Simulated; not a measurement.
# Na4Mg2Pb2Si2Pt2La, r2SCAN: a self-consistent calculation at fixed positions

Program: an electronic-structure code (development build), plane waves with its own PAW datasets. The cell is a stack of two films. It was generated, and needn't be a real material.

## Input

Lengths are in Å, energies in eV and positions fractional. Keys for the starting density, mixing and convergence are left out.

```yaml
crystal:
  lattice:
    - [9.439602, 0.086766, -0.08171]
    - [0.602047, 4.653283, -0.024691]
    - [-0.074448, -0.036247, 8.571051]
  atoms:
    - { symbol: Na, position: [0.404598, 0.3515, 0.508682] }
    - { symbol: Na, position: [0.884812, 0.859385, 0.320268] }
    - { symbol: Na, position: [0.737692, 0.317665, 0.546916] }
    - { symbol: Na, position: [0.247592, 0.851814, 0.321198] }
    - { symbol: Mg, position: [0.048616, 0.303572, 0.102951] }
    - { symbol: Mg, position: [0.536959, 0.334109, 0.124754] }
    - { symbol: Pb, position: [0.042698, 0.375125, 0.536751] }
    - { symbol: Pb, position: [0.548696, 0.840216, 0.319901] }
    - { symbol: Si, position: [0.897258, 0.076431, 0.806161] }
    - { symbol: Si, position: [0.280289, 0.380687, 0.85087] }
    - { symbol: Pt, position: [0.189708, 0.920095, 0.77518] }
    - { symbol: Pt, position: [0.982983, 0.465507, 0.884442] }
    - { symbol: La, position: [0.56133, 0.744387, 0.828398] }
kpoints:
  mp_grid: { grid: [2, 4, 2], shift: [0.5, 0.0, 0.5] }
magnetization:
  spin_polarized: false
scf:
  occupations: { method: fermi_dirac }
  lower_state_search: "off"
hamiltonian:
  pseudopotentials: { kind: paw }
  xc: r2scan
basis:
  ecutwfc: 500
```

## Result

- Free energy: -66264.0806 eV per cell, -5097.2370 eV per atom (its zero depends on the PAW datasets)
- Energy extrapolated to zero smearing: -66263.9552 eV per cell
- Valence electrons: 139
- k-points at the start of the run: 8
- Spin: not polarised

Electrons near each atom are the smooth valence density's integral over a sphere (radii in Å: Na 1.40, Mg 1.40, Pb 1.40, Si 1.40, Pt 1.40, La 1.40). The spheres may overlap, only waves up to 11 Å⁻¹ are summed, and the values aren't ionic charges.

| Atom | Electrons |
|---|---|
| Na 1 | 8.29 |
| Na 2 | 8.25 |
| Na 3 | 8.33 |
| Na 4 | 8.29 |
| Mg 5 | 9.48 |
| Mg 6 | 8.82 |
| Pb 7 | 12.00 |
| Pb 8 | 12.15 |
| Si 9 | 3.33 |
| Si 10 | 3.04 |
| Pt 11 | 16.82 |
| Pt 12 | 17.23 |
| La 13 | 8.06 |

Long-wave Fourier components of the smooth valence density, as its integral over the cell times exp(-iG·r), in electrons:

| h k l | d, Å | Re | Im |
|---|---|---|---|
| 1 0 0 | 9.350 | 15.2 | -11.1 |
| 0 0 1 | 8.570 | -4.73 | 8.80 |
| 1 0 -1 | 6.369 | -2.15 | -21.1 |
| 1 0 1 | 6.268 | 19.4 | 17.5 |
| 2 0 0 | 4.675 | 27.4 | -14.9 |
| 0 1 0 | 4.647 | -8.25 | -6.66 |
| 1 1 0 | 4.410 | -6.49 | -21.5 |
| 0 0 2 | 4.285 | -8.09 | 21.0 |
| 2 0 -1 | 4.132 | 9.85 | 0.94 |
| 0 1 -1 | 4.100 | -10.4 | 8.00 |
| 2 0 1 | 4.076 | 20.9 | -16.6 |
| 0 1 1 | 4.071 | -0.92 | -7.77 |
| 1 -1 0 | 3.951 | -13.6 | 2.51 |
| 1 1 -1 | 3.946 | -19.9 | -7.87 |

This state isn't known to be the ground state.
